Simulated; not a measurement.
# Fe8Yb4, PBE: a self-consistent calculation at fixed positions

Program: an electronic-structure code (development build), plane waves with its own PAW datasets. The cell is strained, with displaced atoms. It was generated, and needn't be a real material.

## Input

Lengths are in Å, energies in eV and positions fractional. Keys for the starting density, mixing and convergence are left out.

```yaml
crystal:
  lattice:
    - [-3.562187, 0.030799, 3.535026]
    - [3.614567, 0.003737, 3.587406]
    - [-0.027062, 7.371766, 0.034536]
  atoms:
    - { symbol: Fe, position: [0.994328, 0.238264, 0.660886] }
    - { symbol: Fe, position: [0.537674, 0.758129, 0.12464] }
    - { symbol: Fe, position: [0.250823, 0.448289, 0.867222] }
    - { symbol: Fe, position: [0.721726, 0.001721, 0.40023] }
    - { symbol: Fe, position: [0.26035, 0.96639, 0.368942] }
    - { symbol: Fe, position: [0.743975, 0.495105, 0.868506] }
    - { symbol: Fe, position: [0.051366, 0.750088, 0.628468] }
    - { symbol: Fe, position: [0.480227, 0.22304, 0.126989] }
    - { symbol: Yb, position: [0.023692, 0.023629, 0.996587] }
    - { symbol: Yb, position: [0.514729, 0.504952, 0.462982] }
    - { symbol: Yb, position: [0.947792, 0.46908, 0.214664] }
    - { symbol: Yb, position: [0.549769, 0.992828, 0.743827] }
kpoints:
  mp_grid: { grid: [4, 4, 3], shift: [0.5, 0.0, 0.0] }
magnetization:
  spin_polarized: false
scf:
  occupations: { method: fermi_dirac }
  lower_state_search: "off"
hamiltonian:
  pseudopotentials: { kind: paw }
  xc: pbe
basis:
  ecutwfc: 420
```

## Result

- Free energy: -91019.3933 eV per cell, -7584.9494 eV per atom (its zero depends on the PAW datasets)
- Energy extrapolated to zero smearing: -91018.8109 eV per cell
- Valence electrons: 224
- k-points at the start of the run: 24
- Spin: not polarised

Electrons near each atom are the smooth valence density's integral over a sphere (radii in Å: Fe 1.40, Yb 1.40). The spheres may overlap, only waves up to 11 Å⁻¹ are summed, and the values aren't ionic charges.

| Atom | Electrons |
|---|---|
| Fe 1 | 15.91 |
| Fe 2 | 15.82 |
| Fe 3 | 15.89 |
| Fe 4 | 15.84 |
| Fe 5 | 15.79 |
| Fe 6 | 15.85 |
| Fe 7 | 15.70 |
| Fe 8 | 15.90 |
| Yb 9 | 22.35 |
| Yb 10 | 22.26 |
| Yb 11 | 22.31 |
| Yb 12 | 22.30 |

Long-wave Fourier components of the smooth valence density, as its integral over the cell times exp(-iG·r), in electrons:

| h k l | d, Å | Re | Im |
|---|---|---|---|
| 0 0 1 | 7.371 | 5.31 | 0.46 |
| 0 1 0 | 5.092 | 4.75 | -7.39 |
| 1 0 0 | 5.018 | -4.50 | 9.21 |
| 0 1 1 | 4.193 | 0.03 | -6.31 |
| 0 1 -1 | 4.187 | -5.48 | -16.0 |
| 1 0 1 | 4.172 | 12.7 | 8.09 |
| 1 0 -1 | 4.125 | 8.07 | -10.6 |
| 0 0 2 | 3.686 | -5.78 | 0.22 |
| 1 -1 0 | 3.588 | -2.10 | 2.83 |
| 1 1 0 | 3.561 | -3.08 | -13.0 |
| 1 -1 1 | 3.236 | -4.15 | -0.36 |
| 1 1 1 | 3.219 | -25.1 | -7.81 |
| 1 -1 -1 | 3.217 | 19.4 | -0.50 |
| 1 1 -1 | 3.194 | 0.17 | -9.46 |

This state isn't known to be the ground state.
